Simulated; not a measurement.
# P10La2, r2SCAN: a self-consistent calculation at fixed positions

Program: an electronic-structure code (development build), plane waves with its own PAW datasets. The cell is strained, with displaced atoms. It was generated, and needn't be a real material.

## Input

Lengths are in Å, energies in eV and positions fractional. Keys for the starting density, mixing and convergence are left out.

```yaml
crystal:
  lattice:
    - [4.883559, 0.047544, -0.047268]
    - [0.094144, 9.507175, 0.00706]
    - [-1.525112, -0.010415, 5.371324]
  atoms:
    - { symbol: P, position: [0.197058, 0.258016, 0.582933] }
    - { symbol: P, position: [0.774882, 0.755025, 0.412271] }
    - { symbol: La, position: [0.478633, 0.240524, 0.112715] }
    - { symbol: La, position: [0.53253, 0.762862, 0.861013] }
    - { symbol: P, position: [0.814897, 0.043894, 0.888448] }
    - { symbol: P, position: [0.215562, 0.548831, 0.111919] }
    - { symbol: P, position: [0.219877, 0.958861, 0.105424] }
    - { symbol: P, position: [0.790786, 0.448525, 0.874084] }
    - { symbol: P, position: [0.872033, 0.081455, 0.536753] }
    - { symbol: P, position: [0.123524, 0.58833, 0.450501] }
    - { symbol: P, position: [0.110543, 0.912568, 0.450313] }
    - { symbol: P, position: [0.876511, 0.408003, 0.536894] }
kpoints:
  mp_grid: { grid: [4, 2, 4], shift: [0.0, 0.0, 0.5] }
magnetization:
  spin_polarized: false
scf:
  occupations: { method: fermi_dirac }
  lower_state_search: "off"
hamiltonian:
  pseudopotentials: { kind: paw }
  xc: r2scan
basis:
  ecutwfc: 500
```

## Result

- Free energy: -20128.3308 eV per cell, -1677.3609 eV per atom (its zero depends on the PAW datasets)
- Energy extrapolated to zero smearing: -20128.3128 eV per cell
- Valence electrons: 72
- k-points at the start of the run: 16
- Spin: not polarised

Electrons near each atom are the smooth valence density's integral over a sphere (radii in Å: P 1.39, La 1.40). The spheres may overlap, only waves up to 11 Å⁻¹ are summed, and the values aren't ionic charges.

| Atom | Electrons |
|---|---|
| P 1 | 4.85 |
| P 2 | 4.71 |
| La 3 | 8.19 |
| La 4 | 8.19 |
| P 5 | 4.94 |
| P 6 | 4.69 |
| P 7 | 4.83 |
| P 8 | 4.74 |
| P 9 | 5.04 |
| P 10 | 4.89 |
| P 11 | 5.02 |
| P 12 | 5.14 |

Long-wave Fourier components of the smooth valence density, as its integral over the cell times exp(-iG·r), in electrons:

| h k l | d, Å | Re | Im |
|---|---|---|---|
| 0 1 0 | 9.506 | 1.54 | -0.11 |
| 0 0 1 | 5.356 | 1.59 | 0.60 |
| 0 2 0 | 4.753 | -3.37 | 1.03 |
| 1 0 0 | 4.684 | 0.66 | 0.64 |
| 0 1 1 | 4.670 | -1.15 | -0.77 |
| 0 1 -1 | 4.663 | 3.03 | -0.65 |
| 1 1 0 | 4.234 | -0.69 | -0.14 |
| 1 -1 0 | 4.170 | -0.08 | 0.91 |
| 1 0 -1 | 4.155 | -7.28 | -0.34 |
| 1 1 -1 | 3.830 | -8.82 | 0.68 |
| 1 -1 -1 | 3.785 | 7.68 | -1.62 |
| 0 2 1 | 3.558 | -2.47 | -1.00 |
| 0 2 -1 | 3.552 | 0.52 | 0.05 |
| 1 2 0 | 3.369 | 12.2 | -0.53 |

This state isn't known to be the ground state.
